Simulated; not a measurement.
# Li8Cl7, r2SCAN: a self-consistent calculation at fixed positions

Program: an electronic-structure code (development build), plane waves with its own PAW datasets. The cell is a crystal's, with a point defect. It was generated, and needn't be a real material.

## Input

Lengths are in Å, energies in eV and positions fractional. Keys for the starting density, mixing and convergence are left out.

```yaml
crystal:
  lattice:
    - [0.0, 5.11685224, 5.11685224]
    - [5.11685224, 0.0, 5.11685224]
    - [5.11685224, 5.11685224, 0.0]
  atoms:
    - { symbol: Li, position: [0.0, 0.0, 0.0] }
    - { symbol: Li, position: [0.00219405, 0.00219405, 0.49780595], spin: 0.1667 }
    - { symbol: Li, position: [0.00219405, 0.49780595, 0.00219405], spin: 0.1667 }
    - { symbol: Li, position: [0.00219405, 0.49780595, 0.49780595], spin: 0.1667 }
    - { symbol: Li, position: [0.49780595, 0.00219405, 0.00219405], spin: 0.1667 }
    - { symbol: Li, position: [0.49780595, 0.00219405, 0.49780595], spin: 0.1667 }
    - { symbol: Li, position: [0.49780595, 0.49780595, 0.00219405], spin: 0.1667 }
    - { symbol: Li, position: [0.5, 0.5, 0.5] }
    - { symbol: Cl, position: [0.25, 0.25, 0.25] }
    - { symbol: Cl, position: [0.25, 0.25, 0.75] }
    - { symbol: Cl, position: [0.25, 0.75, 0.25] }
    - { symbol: Cl, position: [0.25, 0.75, 0.75] }
    - { symbol: Cl, position: [0.75, 0.25, 0.25] }
    - { symbol: Cl, position: [0.75, 0.25, 0.75] }
    - { symbol: Cl, position: [0.75, 0.75, 0.25] }
kpoints:
  mp_grid: { grid: [3, 3, 3], shift: [0.0, 0.0, 0.0] }
magnetization:
  spin_polarized: true
scf:
  occupations: { method: fermi_dirac }
hamiltonian:
  pseudopotentials: { kind: paw }
  xc: r2scan
basis:
  ecutwfc: 500
```

## Result

- Free energy: -9253.7832 eV per cell, -616.9189 eV per atom (its zero depends on the PAW datasets)
- Energy extrapolated to zero smearing: -9253.7761 eV per cell
- Valence electrons: 73
- k-points at the start of the run: 4
- Spin: collinear
- Total spin moment of the cell: about -0.9 μB

Electrons near each atom are the smooth valence density's integral over a sphere (radii in Å: Li 1.40, Cl 1.28). The spheres may overlap, only waves up to 11 Å⁻¹ are summed, and the values aren't ionic charges. The spin moments are the program's own, from other spheres that don't overlap.

| Atom | Electrons | Spin moment, μB |
|---|---|---|
| Li 1 | 2.65 | 0.00 |
| Li 2 | 2.59 | -0.02 |
| Li 3 | 2.59 | -0.02 |
| Li 4 | 2.59 | -0.02 |
| Li 5 | 2.59 | -0.02 |
| Li 6 | 2.59 | -0.02 |
| Li 7 | 2.59 | -0.02 |
| Li 8 | 2.65 | 0.00 |
| Cl 9 | 6.30 | 0.00 |
| Cl 10 | 6.29 | -0.02 |
| Cl 11 | 6.29 | -0.02 |
| Cl 12 | 6.29 | -0.02 |
| Cl 13 | 6.29 | -0.02 |
| Cl 14 | 6.29 | -0.02 |
| Cl 15 | 6.29 | -0.02 |

Long-wave Fourier components of the smooth valence density, as its integral over the cell times exp(-iG·r), in electrons:

| h k l | d, Å | Re | Im |
|---|---|---|---|
| 0 0 1 | 5.908 | 0.00 | -6.02 |
| 0 1 0 | 5.908 | 0.00 | -6.02 |
| 1 0 0 | 5.908 | 0.00 | -6.02 |
| 1 1 1 | 5.908 | 0.00 | 6.02 |
| 0 1 1 | 5.117 | 5.49 | 0.00 |
| 1 0 1 | 5.117 | 5.49 | 0.00 |
| 1 1 0 | 5.117 | 5.49 | 0.00 |
| 1 2 1 | 3.618 | -4.31 | 0.00 |
| 2 1 1 | 3.618 | -4.31 | 0.00 |
| 0 1 -1 | 3.618 | -4.31 | 0.00 |
| 1 0 -1 | 3.618 | -4.31 | 0.00 |
| 1 1 2 | 3.618 | -4.31 | 0.00 |
| 1 -1 0 | 3.618 | -4.31 | 0.00 |
| 1 2 2 | 3.086 | 0.00 | -3.56 |

This state isn't known to be the ground state.
